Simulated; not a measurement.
# N2Ti2I2Cr2O2Br2, a composed functional: a self-consistent calculation at fixed positions

Program: an electronic-structure code (development build), plane waves with its own PAW datasets. The cell is a stack of two films. It was generated, and needn't be a real material.

## Input

Lengths are in Å, energies in eV and positions fractional. Keys for the starting density, mixing and convergence are left out.

```yaml
crystal:
  lattice:
    - [8.894013, -0.008542, 0.006677]
    - [-0.00385, 4.023813, 0.002467]
    - [0.005424, 0.004447, 7.221008]
  atoms:
    - { symbol: "N", position: [0.54507, 0.780141, 0.117076] }
    - { symbol: "N", position: [0.572984, 0.307653, 0.3704] }
    - { symbol: Ti, position: [0.659196, 0.857915, 0.390147], spin: 0.0 }
    - { symbol: Ti, position: [0.455067, 0.341246, 0.134577], spin: 0.0 }
    - { symbol: I, position: [0.87791, 0.790399, 0.154084] }
    - { symbol: I, position: [0.249636, 0.34406, 0.390682] }
    - { symbol: Cr, position: [0.159645, 0.684286, 0.658516], spin: 0.28 }
    - { symbol: Cr, position: [0.939713, 0.148354, 0.903072], spin: 0.28 }
    - { symbol: O, position: [0.003183, 0.63676, 0.861295] }
    - { symbol: O, position: [0.044763, 0.134941, 0.667872] }
    - { symbol: Br, position: [0.35103, 0.637648, 0.880917] }
    - { symbol: Br, position: [0.714166, 0.137355, 0.630311] }
kpoints:
  mp_grid: { grid: [2, 5, 3], shift: [0.5, 0.0, 0.5] }
magnetization:
  spin_polarized: true
scf:
  occupations: { method: fermi_dirac }
  lower_state_search: "off"
hamiltonian:
  pseudopotentials: { kind: paw }
  xc:
    exchange: { pbe: { weight: 1.0, kappa: 0.502, mu: 0.1749 } }
    correlation: pbe
basis:
  ecutwfc: 420
```

## Result

- Free energy: -34007.5183 eV per cell, -2833.9599 eV per atom (its zero depends on the PAW datasets)
- Valence electrons: 122
- Spin: collinear
- Total spin moment of the cell: about -6.0 μB

Electrons near each atom are the smooth valence density's integral over a sphere (radii in Å: N 1.02, Ti 1.40, I 1.40, Cr 1.40, O 0.95, Br 1.40). The spheres may overlap, only waves up to 11 Å⁻¹ are summed, and the values aren't ionic charges. The spin moments are the program's own, from other spheres that don't overlap.

| Atom | Electrons | Spin moment, μB |
|---|---|---|
| N 1 | 4.67 | 0.15 |
| N 2 | 4.77 | 0.12 |
| Ti 3 | 11.37 | -0.09 |
| Ti 4 | 11.30 | -0.08 |
| I 5 | 15.25 | 0.03 |
| I 6 | 15.21 | 0.01 |
| Cr 7 | 13.33 | -2.53 |
| Cr 8 | 13.48 | -2.48 |
| O 9 | 5.59 | 0.12 |
| O 10 | 5.54 | 0.18 |
| Br 11 | 6.24 | 0.04 |
| Br 12 | 6.31 | 0.03 |

Long-wave Fourier components of the smooth valence density, as its integral over the cell times exp(-iG·r), in electrons:

| h k l | d, Å | Re | Im |
|---|---|---|---|
| 1 0 0 | 8.894 | 11.4 | -1.99 |
| 0 0 1 | 7.221 | 0.64 | -7.88 |
| 1 0 1 | 5.610 | 19.6 | 37.0 |
| 1 0 -1 | 5.602 | -3.01 | -14.7 |
| 2 0 0 | 4.447 | 5.21 | 0.74 |
| 0 1 0 | 4.024 | -1.57 | 2.70 |
| 2 0 1 | 3.789 | 38.7 | 37.4 |
| 2 0 -1 | 3.784 | 19.6 | 27.7 |
| 1 -1 0 | 3.669 | 17.7 | 16.1 |
| 1 1 0 | 3.663 | -0.49 | 30.8 |
| 0 0 2 | 3.611 | -5.45 | 1.42 |
| 0 1 1 | 3.517 | 0.57 | 8.84 |
| 0 1 -1 | 3.513 | 2.13 | 3.32 |
| 1 0 2 | 3.347 | -2.28 | 1.00 |

This state isn't known to be the ground state.
